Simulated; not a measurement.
# Y2Mn2O6, r2SCAN +U: a self-consistent calculation at fixed positions

Program: an electronic-structure code (development build), plane waves with its own PAW datasets. The cell is strained, with displaced atoms. It was generated, and needn't be a real material.

## Input

Lengths are in Å, energies in eV and positions fractional. Keys for the starting density, mixing and convergence are left out.

```yaml
crystal:
  lattice:
    - [1.784073, 3.130494, -0.059631]
    - [-3.545547, -0.013053, 0.007641]
    - [-0.023897, -0.201558, 11.052965]
  atoms:
    - { symbol: "Y", position: [0.038566, 0.0639, 0.9893] }
    - { symbol: "Y", position: [0.024162, 0.033402, 0.496563] }
    - { symbol: Mn, position: [0.718774, 0.3302, 0.252723] }
    - { symbol: Mn, position: [0.326398, 0.668925, 0.744727] }
    - { symbol: O, position: [0.970439, 0.041913, 0.250453] }
    - { symbol: O, position: [0.02134, 0.000237, 0.761639] }
    - { symbol: O, position: [0.633163, 0.362899, 0.09062] }
    - { symbol: O, position: [0.400101, 0.721482, 0.589896] }
    - { symbol: O, position: [0.723213, 0.356262, 0.420797] }
    - { symbol: O, position: [0.382045, 0.706682, 0.927344] }
kpoints:
  mp_grid: { grid: [6, 6, 2], shift: [0.5, 0.5, 0.5] }
magnetization:
  spin_polarized: false
scf:
  occupations: { method: fermi_dirac }
  lower_state_search: "off"
hamiltonian:
  pseudopotentials: { kind: paw }
  xc: r2scan
  hubbard:
    projectors: all-electron-ortho-atomic
    sites: [{ species: Mn, l: d, u_eff: 1.71 }]
basis:
  ecutwfc: 500
```

## Result

- Free energy: -18943.3717 eV per cell, -1894.3372 eV per atom (its zero depends on the PAW datasets)
- Energy extrapolated to zero smearing: -18943.3241 eV per cell
- Valence electrons: 88
- k-points at the start of the run: 36
- Spin: not polarised

Electrons near each atom are the smooth valence density's integral over a sphere (radii in Å: Y 1.40, Mn 1.40, O 0.95). The spheres may overlap, only waves up to 11 Å⁻¹ are summed, and the values aren't ionic charges.

| Atom | Electrons |
|---|---|
| Y 1 | 9.17 |
| Y 2 | 9.08 |
| Mn 3 | 15.76 |
| Mn 4 | 15.15 |
| O 5 | 5.74 |
| O 6 | 5.67 |
| O 7 | 5.80 |
| O 8 | 5.86 |
| O 9 | 5.87 |
| O 10 | 5.85 |

Eigenvalues of the Hubbard occupation matrices (for one spin):

- Mn 3 3d: 0.23 0.26 0.38 0.82 0.99
- Mn 4 3d: 0.18 0.21 0.30 0.97 0.98

Long-wave Fourier components of the smooth valence density, as its integral over the cell times exp(-iG·r), in electrons:

| h k l | d, Å | Re | Im |
|---|---|---|---|
| 0 0 1 | 11.047 | -0.15 | 0.21 |
| 0 0 2 | 5.524 | -9.21 | 0.93 |
| 0 0 3 | 3.683 | 1.06 | 0.94 |
| 1 0 0 | 3.122 | 1.85 | 1.21 |
| 1 -1 0 | 3.093 | -2.09 | 4.85 |
| 0 1 0 | 3.074 | 1.24 | -2.58 |
| 1 0 -1 | 3.033 | -29.2 | 1.88 |
| 1 -1 -1 | 2.995 | 23.4 | -3.06 |
| 1 0 1 | 2.977 | 25.9 | -5.92 |
| 0 1 -1 | 2.972 | 26.7 | -2.96 |
| 1 -1 1 | 2.962 | -18.1 | 2.41 |
| 0 1 1 | 2.950 | -26.9 | 1.65 |
| 0 0 4 | 2.762 | 28.8 | 2.51 |
| 1 0 -2 | 2.761 | 3.60 | -6.59 |

A later search on this cell and these settings reached a state 26 meV per atom lower, so the state above isn't the ground state.
